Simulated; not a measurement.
# Bi2Ag2K4, r2SCAN: a self-consistent calculation at fixed positions

Program: an electronic-structure code (development build), plane waves with its own PAW datasets. The cell is a known structure type with other elements put in, at an estimated volume, with no exact symmetry. It was generated, and needn't be a real material.

## Input

Lengths are in Å, energies in eV and positions fractional. Keys for the starting density, mixing and convergence are left out.

```yaml
crystal:
  lattice:
    - [5.31024443, 4.04588821, 0.14799179]
    - [5.30712631, -4.04195953, 0.13090626]
    - [-0.16717995, -0.0129055, -6.37817462]
  atoms:
    - { symbol: Bi, position: [0.227603, 0.80202, 0.763752] }
    - { symbol: Bi, position: [0.761171, 0.251383, 0.259176] }
    - { symbol: Ag, position: [0.491802, 0.47911, 0.020122] }
    - { symbol: Ag, position: [0.511581, 0.48523, 0.508277] }
    - { symbol: K, position: [0.659587, 0.972434, 0.730616] }
    - { symbol: K, position: [0.310621, 0.037203, 0.203776] }
    - { symbol: K, position: [0.933846, 0.696328, 0.277507] }
    - { symbol: K, position: [0.0291, 0.321855, 0.798081] }
kpoints:
  mp_grid: { grid: [3, 3, 3], shift: [0.5, 0.5, 0.5] }
magnetization:
  spin_polarized: false
scf:
  occupations: { method: gaussian, width: 0.0101 }
  lower_state_search: "off"
hamiltonian:
  pseudopotentials: { kind: paw }
  xc: r2scan
basis:
  ecutwfc: 500
```

## Result

- Free energy: -46202.4471 eV per cell, -5775.3059 eV per atom (its zero depends on the PAW datasets)
- Energy extrapolated to zero smearing: -46202.4471 eV per cell
- Valence electrons: 104
- k-points at the start of the run: 14
- Spin: not polarised

Electrons near each atom are the smooth valence density's integral over a sphere (radii in Å: Bi 1.40, Ag 1.40, K 1.40). The spheres may overlap, only waves up to 11 Å⁻¹ are summed, and the values aren't ionic charges.

| Atom | Electrons |
|---|---|
| Bi 1 | 12.97 |
| Bi 2 | 13.12 |
| Ag 3 | 18.12 |
| Ag 4 | 18.10 |
| K 5 | 7.84 |
| K 6 | 7.85 |
| K 7 | 7.83 |
| K 8 | 7.84 |

Long-wave Fourier components of the smooth valence density, as the integral over the cell of the density times exp(-iG·r), in electrons:

| h k l | d, Å | Re | Im |
|---|---|---|---|
| 1 0 0 | 6.433 | -24.2 | 1.46 |
| 0 1 0 | 6.429 | -21.2 | -4.62 |
| 0 0 1 | 6.372 | 2.45 | -1.23 |
| 1 1 0 | 5.303 | 38.9 | -0.94 |
| 1 0 -1 | 4.609 | -13.8 | -7.88 |
| 0 1 -1 | 4.592 | 13.9 | -7.03 |
| 0 1 1 | 4.463 | -11.5 | 2.06 |
| 1 0 1 | 4.450 | 15.0 | -5.75 |
| 1 1 -1 | 4.185 | -2.24 | -0.74 |
| 1 -1 0 | 4.044 | 5.48 | -8.40 |
| 1 1 1 | 3.975 | 0.31 | -3.30 |
| 1 -1 -1 | 3.421 | 15.8 | 4.41 |
| 1 -1 1 | 3.408 | -17.0 | -2.13 |
| 2 1 0 | 3.240 | -38.5 | -4.65 |

This state isn't known to be the ground state.
